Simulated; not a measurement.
# La2Co4, a composed functional: a self-consistent calculation at fixed positions

Program: an electronic-structure code (development build), plane waves with its own PAW datasets. The cell is a known structure type with other elements put in, at an estimated volume. It was generated, and needn't be a real material.

## Input

Lengths are in Å, energies in eV and positions fractional. Keys for the starting density, mixing and convergence are left out.

```yaml
crystal:
  lattice:
    - [0.0, 3.726853, 3.726853]
    - [3.726853, 0.0, 3.726853]
    - [3.726853, 3.726853, 0.0]
  atoms:
    - { symbol: La, position: [0.0, 0.0, 0.0] }
    - { symbol: La, position: [0.25, 0.25, 0.25] }
    - { symbol: Co, position: [0.625, 0.625, 0.625] }
    - { symbol: Co, position: [0.125, 0.625, 0.625] }
    - { symbol: Co, position: [0.625, 0.625, 0.125] }
    - { symbol: Co, position: [0.625, 0.125, 0.625] }
kpoints:
  mp_grid: { grid: [3, 3, 3], shift: [0, 0, 0] }
magnetization:
  spin_polarized: false
scf:
  occupations: { method: fermi_dirac }
hamiltonian:
  pseudopotentials: { kind: paw }
  xc:
    exchange: pbe
    correlation: pbe
    exx: { coeff: 0.157, omega: 0.208 }
basis:
  ecutwfc: 420
```

## Result

The hybrid ran on the mesh above. Its free energy and density were then corrected to a 4×4×4 mesh, by adding the change that a PBE run showed between the two meshes.

- Free energy: -33002.7268 eV per cell, -5500.4545 eV per atom (its zero depends on the PAW datasets)
- Valence electrons: 90
- k-points at the start of the run: 4
- Spin: not polarised

Electrons near each atom are the smooth valence density's integral over a sphere (radii in Å: La 1.40, Co 1.39). The spheres may overlap, only waves up to 11 Å⁻¹ are summed, and the values aren't ionic charges.

| Atom | Electrons |
|---|---|
| La 1 | 8.40 |
| La 2 | 8.40 |
| Co 3 | 16.57 |
| Co 4 | 16.57 |
| Co 5 | 16.57 |
| Co 6 | 16.57 |

Long-wave Fourier components of the smooth valence density, as its integral over the cell times exp(-iG·r), in electrons:

| h k l | d, Å | Re | Im |
|---|---|---|---|
| 0 1 0 | 4.303 | -14.2 | 14.2 |
| 1 0 0 | 4.303 | -14.2 | 14.2 |
| 0 0 1 | 4.303 | -14.2 | 14.2 |
| 1 1 1 | 4.303 | -14.2 | -14.2 |
| 0 1 -1 | 2.635 | 6.09 | 0.00 |
| 1 0 -1 | 2.635 | 6.09 | 0.00 |
| 1 2 1 | 2.635 | 6.09 | 0.00 |
| 1 -1 0 | 2.635 | 6.09 | 0.00 |
| 2 1 1 | 2.635 | 6.09 | 0.00 |
| 1 1 2 | 2.635 | 6.09 | 0.00 |
| 0 2 1 | 2.247 | 17.0 | 17.0 |
| 1 2 0 | 2.247 | 17.0 | 17.0 |
| 2 0 1 | 2.247 | 17.0 | 17.0 |
| 2 1 0 | 2.247 | 17.0 | 17.0 |

This state isn't known to be the ground state.
